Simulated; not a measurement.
# Ge2BaAl2, PBE: a self-consistent calculation at fixed positions

Program: an electronic-structure code (development build), plane waves with its own PAW datasets. The cell is strained, with displaced atoms. It was generated, and needn't be a real material.

## Input

Lengths are in Å, energies in eV and positions fractional. Keys for the starting density, mixing and convergence are left out.

```yaml
crystal:
  lattice:
    - [0.009473, 4.111622, 0.030578]
    - [4.191561, 0.009473, -0.005844]
    - [2.10991, 2.0114, -6.64617]
  atoms:
    - { symbol: Ge, position: [0.384454, 0.32972, 0.24965] }
    - { symbol: Ge, position: [0.628107, 0.643211, 0.719042] }
    - { symbol: Ba, position: [0.005216, 0.998389, 0.996025] }
    - { symbol: Al, position: [0.741646, 0.1906, 0.498397] }
    - { symbol: Al, position: [0.283088, 0.803735, 0.506833] }
kpoints:
  mp_grid: { grid: [5, 5, 3], shift: [0.5, 0.0, 0.0] }
magnetization:
  spin_polarized: false
scf:
  occupations: { method: fermi_dirac }
  lower_state_search: "off"
hamiltonian:
  pseudopotentials: { kind: paw }
  xc: pbe
basis:
  ecutwfc: 420
```

## Result

- Free energy: -15615.5070 eV per cell, -3123.1014 eV per atom (its zero depends on the PAW datasets)
- Energy extrapolated to zero smearing: -15615.4905 eV per cell
- Valence electrons: 44
- k-points at the start of the run: 38
- Spin: not polarised

Electrons near each atom are the smooth valence density's integral over a sphere (radii in Å: Ge 1.40, Ba 1.40, Al 1.40). The spheres may overlap, only waves up to 11 Å⁻¹ are summed, and the values aren't ionic charges.

| Atom | Electrons |
|---|---|
| Ge 1 | 13.10 |
| Ge 2 | 13.24 |
| Ba 3 | 7.37 |
| Al 4 | 2.26 |
| Al 5 | 2.30 |

Long-wave Fourier components of the smooth valence density, as its integral over the cell times exp(-iG·r), in electrons:

| h k l | d, Å | Re | Im |
|---|---|---|---|
| 0 0 1 | 6.658 | 0.93 | 0.00 |
| 0 1 1 | 4.001 | -12.9 | -3.01 |
| 0 1 0 | 3.995 | -6.32 | -0.98 |
| 1 0 0 | 3.945 | -11.3 | 0.50 |
| 1 0 1 | 3.912 | -8.36 | -0.90 |
| 0 0 2 | 3.329 | -14.4 | -3.79 |
| 0 1 2 | 3.052 | 17.2 | 4.03 |
| 0 1 -1 | 3.043 | 20.4 | -0.27 |
| 1 0 -1 | 3.039 | 18.4 | -2.24 |
| 1 0 2 | 2.994 | 19.3 | 2.66 |
| 1 1 1 | 2.942 | 21.5 | 2.83 |
| 1 -1 0 | 2.928 | 21.0 | -2.37 |
| 1 1 0 | 2.700 | -0.10 | -0.27 |
| 1 -1 -1 | 2.693 | 5.47 | -0.76 |

This state isn't known to be the ground state.
